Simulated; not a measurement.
# DyV2B2, PBE +U: a self-consistent calculation at fixed positions

Program: an electronic-structure code (development build), plane waves with its own PAW datasets. The cell is a known structure type with other elements put in, at an estimated volume. It was generated, and needn't be a real material.

## Input

Lengths are in Å, energies in eV and positions fractional. Keys for the starting density, mixing and convergence are left out.

```yaml
crystal:
  lattice:
    - [0.0, 3.63234202, 0.0]
    - [3.63234202, 0.0, 0.0]
    - [1.81617151, 1.81617151, -4.84774413]
  atoms:
    - { symbol: Dy, position: [0.0, 0.0, 0.0], spin: 5.0 }
    - { symbol: V, position: [0.75, 0.25, 0.5], spin: -2.0 }
    - { symbol: V, position: [0.25, 0.75, 0.5], spin: 2.0 }
    - { symbol: B, position: [0.375, 0.375, 0.25] }
    - { symbol: B, position: [0.625, 0.625, 0.75] }
kpoints:
  mp_grid: { grid: [5, 5, 4], shift: [0.0, 0.0, 0.5] }
magnetization:
  spin_polarized: true
scf:
  occupations: { method: fermi_dirac, width: 0.0709 }
hamiltonian:
  pseudopotentials: { kind: paw }
  xc: pbe
  hubbard:
    projectors: all-electron-ortho-atomic
    sites:
      - { species: Dy, l: f, u_eff: 6.02 }
      - { species: V, l: d, u_eff: 3.09 }
basis:
  ecutwfc: 420
```

## Result

- Free energy: -16735.4579 eV per cell, -3347.0916 eV per atom (its zero depends on the PAW datasets)
- Energy extrapolated to zero smearing: -16735.4385 eV per cell
- Valence electrons: 52
- k-points at the start of the run: 30
- Spin: collinear
- Total spin moment of the cell: about 5.1 μB

Electrons near each atom are the smooth valence density's integral over a sphere (radii in Å: Dy 1.40, V 1.40, B 1.15). The spheres may overlap, only waves up to 11 Å⁻¹ are summed, and the values aren't ionic charges. The spin moments are the program's own, from other spheres that don't overlap.

| Atom | Electrons | Spin moment, μB |
|---|---|---|
| Dy 1 | 17.88 | 5.04 |
| V 2 | 12.77 | -0.22 |
| V 3 | 12.77 | 0.25 |
| B 4 | 2.96 | -0.02 |
| B 5 | 2.96 | -0.02 |

Long-wave Fourier components of the smooth valence density, as its integral over the cell times exp(-iG·r), in electrons:

| h k l | d, Å | Re | Im |
|---|---|---|---|
| 0 0 1 | 4.848 | -5.32 | 0.00 |
| 0 1 0 | 3.401 | 11.2 | 0.00 |
| 0 1 1 | 3.401 | 11.2 | 0.00 |
| 1 0 0 | 3.401 | 11.2 | 0.00 |
| 1 0 1 | 3.401 | 11.2 | 0.00 |
| 1 1 1 | 2.568 | -1.47 | 0.00 |
| 1 -1 0 | 2.568 | -1.44 | 0.00 |
| 0 0 2 | 2.424 | 22.3 | 0.00 |
| 0 1 2 | 2.414 | 11.8 | 0.00 |
| 0 1 -1 | 2.414 | 11.8 | 0.00 |
| 1 0 2 | 2.414 | 11.8 | 0.00 |
| 1 0 -1 | 2.414 | 11.8 | 0.00 |
| 1 1 0 | 2.270 | 22.7 | 0.00 |
| 1 -1 1 | 2.270 | 22.8 | 0.00 |

This state isn't known to be the ground state. An open f shell has many self-consistent states, and a run often ends in a higher one.
